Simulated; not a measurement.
# Pb4Nb4Ba2, a composed functional: a self-consistent calculation at fixed positions

Program: an electronic-structure code (development build), plane waves with its own PAW datasets. The cell is a known structure type with other elements put in, then strained and with its atoms displaced. It was generated, and needn't be a real material.

## Input

Lengths are in Å, energies in eV and positions fractional. Keys for the starting density, mixing and convergence are left out.

```yaml
crystal:
  lattice:
    - [5.172831, 0.014973, -0.015611]
    - [0.014973, 5.167043, -0.005153]
    - [-0.037811, -0.012481, 12.52421]
  atoms:
    - { symbol: Pb, position: [0.971513, 0.491167, 0.858866] }
    - { symbol: Pb, position: [0.513492, 0.004597, 0.142684] }
    - { symbol: Nb, position: [0.987867, 0.985307, 0.996443] }
    - { symbol: Nb, position: [0.547416, 0.519439, 0.996972] }
    - { symbol: Nb, position: [0.978992, 0.492405, 0.616117] }
    - { symbol: Nb, position: [0.526152, 0.006052, 0.372124] }
    - { symbol: Ba, position: [0.005619, 0.509504, 0.267998] }
    - { symbol: Ba, position: [0.481595, 0.010535, 0.752849] }
    - { symbol: Pb, position: [0.019125, 0.990513, 0.495516] }
    - { symbol: Pb, position: [0.482607, 0.483462, 0.504519] }
kpoints:
  mp_grid: { grid: [4, 4, 2], shift: [0.0, 0.5, 0.0] }
magnetization:
  spin_polarized: false
scf:
  occupations: { method: methfessel_paxton, width: 0.1361 }
  lower_state_search: "off"
hamiltonian:
  pseudopotentials: { kind: paw }
  xc: { exchange: slater, correlation: lyp }
basis:
  ecutwfc: 420
```

## Result

- Free energy: -74952.7678 eV per cell, -7495.2768 eV per atom (its zero depends on the PAW datasets)
- Energy extrapolated to zero smearing: -74952.7691 eV per cell
- Valence electrons: 128
- k-points at the start of the run: 16
- Spin: not polarised

Electrons near each atom are the smooth valence density's integral over a sphere (radii in Å: Pb 1.40, Nb 1.40, Ba 1.40). The spheres may overlap, only waves up to 11 Å⁻¹ are summed, and the values aren't ionic charges.

| Atom | Electrons |
|---|---|
| Pb 1 | 12.16 |
| Pb 2 | 12.13 |
| Nb 3 | 10.92 |
| Nb 4 | 10.95 |
| Nb 5 | 11.09 |
| Nb 6 | 11.10 |
| Ba 7 | 7.30 |
| Ba 8 | 7.30 |
| Pb 9 | 12.15 |
| Pb 10 | 12.15 |

Long-wave Fourier components of the smooth valence density, as its integral over the cell times exp(-iG·r), in electrons:

| h k l | d, Å | Re | Im |
|---|---|---|---|
| 0 0 1 | 12.524 | -3.86 | -0.18 |
| 0 0 2 | 6.262 | 26.8 | 2.98 |
| 1 0 0 | 5.173 | 0.35 | 6.20 |
| 0 1 0 | 5.167 | 0.07 | -0.14 |
| 1 0 -1 | 4.791 | -0.89 | -11.2 |
| 0 1 -1 | 4.780 | 0.19 | 21.1 |
| 0 1 1 | 4.773 | 2.27 | -15.9 |
| 1 0 1 | 4.771 | -0.97 | 22.9 |
| 0 0 3 | 4.175 | -6.04 | 2.43 |
| 1 0 -2 | 4.000 | 3.17 | -2.09 |
| 0 1 -2 | 3.989 | -1.49 | 2.85 |
| 0 1 2 | 3.982 | -1.60 | 0.47 |
| 1 0 2 | 3.976 | 0.71 | 4.91 |
| 1 1 0 | 3.666 | -9.79 | -1.27 |

This state isn't known to be the ground state.
